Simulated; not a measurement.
# Nb, r2SCAN: a self-consistent calculation at fixed positions

Program: an electronic-structure code (development build), plane waves with its own PAW datasets. The cell is a known structure type with other elements put in, at an estimated volume. It was generated, and needn't be a real material.

## Input

Lengths are in Å, energies in eV and positions fractional. Keys for the starting density, mixing and convergence are left out.

```yaml
crystal:
  lattice:
    - [-1.584817, 1.584817, 1.584817]
    - [1.584817, -1.584817, 1.584817]
    - [1.584817, 1.584817, -1.584817]
  atoms:
    - { symbol: Nb, position: [0.0, 0.0, 0.0] }
kpoints:
  mp_grid: { grid: [8, 8, 8], shift: [0.0, 0.0, 0.0] }
magnetization:
  spin_polarized: false
scf:
  occupations: { method: fermi_dirac, width: 0.0299 }
  lower_state_search: "off"
hamiltonian:
  pseudopotentials: { kind: paw }
  xc: r2scan
basis:
  ecutwfc: 500
```

## Result

- Free energy: -4563.4854 eV per cell, -4563.4854 eV per atom (its zero depends on the PAW datasets)
- Energy extrapolated to zero smearing: -4563.4830 eV per cell
- Valence electrons: 13
- k-points at the start of the run: 29
- Spin: not polarised

Electrons near each atom are the smooth valence density's integral over a sphere (radii in Å: Nb 1.40). The spheres may overlap, only waves up to 11 Å⁻¹ are summed, and the values aren't ionic charges.

| Atom | Electrons |
|---|---|
| Nb 1 | 11.79 |

Long-wave Fourier components of the smooth valence density, as its integral over the cell times exp(-iG·r), in electrons:

| h k l | d, Å | Re | Im |
|---|---|---|---|
| 0 0 1 | 2.241 | 4.53 | 0.00 |
| 0 1 0 | 2.241 | 4.53 | 0.00 |
| 0 1 -1 | 2.241 | 4.53 | 0.00 |
| 1 0 0 | 2.241 | 4.53 | 0.00 |
| 1 0 -1 | 2.241 | 4.53 | 0.00 |
| 1 -1 0 | 2.241 | 4.53 | 0.00 |
| 1 1 -1 | 1.585 | 2.12 | 0.00 |
| 1 -1 1 | 1.585 | 2.12 | 0.00 |
| 1 -1 -1 | 1.585 | 2.12 | 0.00 |
| 0 1 1 | 1.294 | 0.98 | 0.00 |
| 0 1 -2 | 1.294 | 0.98 | 0.00 |
| 0 2 -1 | 1.294 | 0.98 | 0.00 |
| 1 0 1 | 1.294 | 0.98 | 0.00 |
| 1 0 -2 | 1.294 | 0.98 | 0.00 |

This state isn't known to be the ground state.
